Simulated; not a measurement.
# Mn2O4, r2SCAN: a self-consistent calculation at fixed positions

Program: an electronic-structure code (development build), plane waves with its own PAW datasets. The cell is a known structure type with other elements put in, at an estimated volume. It was generated, and needn't be a real material.

## Input

Lengths are in Å, energies in eV and positions fractional. Keys for the starting density, mixing and convergence are left out.

```yaml
crystal:
  lattice:
    - [4.50105454, 0.0, 0.0]
    - [0.0, 4.50105454, 0.0]
    - [0.0, 0.0, 2.95877575]
  atoms:
    - { symbol: Mn, position: [0.0, 0.0, 0.0], spin: 3.0 }
    - { symbol: Mn, position: [0.5, 0.5, 0.5], spin: -3.0 }
    - { symbol: O, position: [0.304, 0.304, 0.0] }
    - { symbol: O, position: [0.696, 0.696, 0.0] }
    - { symbol: O, position: [0.804, 0.196, 0.5] }
    - { symbol: O, position: [0.196, 0.804, 0.5] }
kpoints:
  mp_grid: { grid: [4, 4, 6], shift: [0.0, 0.0, 0.5] }
magnetization:
  spin_polarized: true
scf:
  occupations: { method: fermi_dirac, width: 0.0338 }
hamiltonian:
  pseudopotentials: { kind: paw }
  xc: r2scan
basis:
  ecutwfc: 500
```

## Result

- Free energy: -10083.6412 eV per cell, -1680.6069 eV per atom (its zero depends on the PAW datasets)
- Energy extrapolated to zero smearing: -10083.6412 eV per cell
- Valence electrons: 54
- k-points at the start of the run: 21
- Spin: collinear
- Total spin moment of the cell: about 0.0 μB

Electrons near each atom are the smooth valence density's integral over a sphere (radii in Å: Mn 1.40, O 0.95). The spheres may overlap, only waves up to 11 Å⁻¹ are summed, and the values aren't ionic charges. The spin moments are the program's own, from other spheres that don't overlap.

| Atom | Electrons | Spin moment, μB |
|---|---|---|
| Mn 1 | 15.33 | 2.52 |
| Mn 2 | 15.33 | -2.52 |
| O 3 | 5.71 | -0.03 |
| O 4 | 5.71 | -0.03 |
| O 5 | 5.71 | 0.03 |
| O 6 | 5.71 | 0.03 |

Long-wave Fourier components of the smooth valence density, as its integral over the cell times exp(-iG·r), in electrons:

| h k l | d, Å | Re | Im |
|---|---|---|---|
| 1 1 0 | 3.183 | 22.8 | 0.00 |
| 1 -1 0 | 3.183 | 22.8 | 0.00 |
| 0 1 1 | 2.472 | 12.7 | 0.00 |
| 0 1 -1 | 2.472 | 12.7 | 0.00 |
| 1 0 1 | 2.472 | 12.7 | 0.00 |
| 1 0 -1 | 2.472 | 12.7 | 0.00 |
| 0 2 0 | 2.251 | 5.80 | 0.00 |
| 2 0 0 | 2.251 | 5.80 | 0.00 |
| 1 1 1 | 2.167 | -11.9 | 0.00 |
| 1 1 -1 | 2.167 | -11.9 | 0.00 |
| 1 -1 1 | 2.167 | 11.9 | 0.00 |
| 1 -1 -1 | 2.167 | 11.9 | 0.00 |
| 1 2 0 | 2.013 | 7.24 | 0.00 |
| 1 -2 0 | 2.013 | -7.24 | 0.00 |

This state isn't known to be the ground state.
